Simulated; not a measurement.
# W2O4, LDA: a self-consistent calculation at fixed positions

Program: an electronic-structure code (development build), plane waves with its own PAW datasets. The cell is a known structure type with other elements put in, at an estimated volume. It was generated, and needn't be a real material.

## Input

Lengths are in Å, energies in eV and positions fractional. Keys for the starting density, mixing and convergence are left out.

```yaml
crystal:
  lattice:
    - [4.77202048, 0.0, 0.0]
    - [0.0, 4.77202048, 0.0]
    - [0.0, 0.0, 3.13689566]
  atoms:
    - { symbol: W, position: [0.0, 0.0, 0.0], spin: 2.0 }
    - { symbol: W, position: [0.5, 0.5, 0.5], spin: 2.0 }
    - { symbol: O, position: [0.304, 0.304, 0.0] }
    - { symbol: O, position: [0.696, 0.696, 0.0] }
    - { symbol: O, position: [0.804, 0.196, 0.5] }
    - { symbol: O, position: [0.196, 0.804, 0.5] }
kpoints:
  mp_grid: { grid: [4, 4, 6], shift: [0.5, 0.5, 0.5] }
magnetization:
  spin_polarized: true
scf:
  occupations: { method: fermi_dirac }
hamiltonian:
  pseudopotentials: { kind: paw }
  xc: lda
basis:
  ecutwfc: 420
```

## Result

- Free energy: -22480.9522 eV per cell, -3746.8254 eV per atom (its zero depends on the PAW datasets)
- Energy extrapolated to zero smearing: -22480.8747 eV per cell
- Valence electrons: 52
- k-points at the start of the run: 9
- Spin: collinear, with every site's spin moment under 0.01 μB

Electrons near each atom are the smooth valence density's integral over a sphere (radii in Å: W 1.40, O 0.95). The spheres may overlap, only waves up to 11 Å⁻¹ are summed, and the values aren't ionic charges.

| Atom | Electrons |
|---|---|
| W 1 | 12.74 |
| W 2 | 12.74 |
| O 3 | 5.73 |
| O 4 | 5.73 |
| O 5 | 5.73 |
| O 6 | 5.73 |

Long-wave Fourier components of the smooth valence density, as its integral over the cell times exp(-iG·r), in electrons:

| h k l | d, Å | Re | Im |
|---|---|---|---|
| 1 1 0 | 3.374 | 18.2 | 0.00 |
| 1 -1 0 | 3.374 | 18.2 | 0.00 |
| 0 1 1 | 2.621 | 7.01 | 0.00 |
| 0 1 -1 | 2.621 | 7.01 | 0.00 |
| 1 0 1 | 2.621 | 7.01 | 0.00 |
| 1 0 -1 | 2.621 | 7.01 | 0.00 |
| 0 2 0 | 2.386 | -0.68 | 0.00 |
| 2 0 0 | 2.386 | -0.68 | 0.00 |
| 1 1 1 | 2.297 | -12.6 | 0.00 |
| 1 1 -1 | 2.297 | -12.6 | 0.00 |
| 1 -1 1 | 2.297 | 12.6 | 0.00 |
| 1 -1 -1 | 2.297 | 12.6 | 0.00 |
| 1 2 0 | 2.134 | 7.78 | 0.00 |
| 1 -2 0 | 2.134 | -7.78 | 0.00 |

This state isn't known to be the ground state.
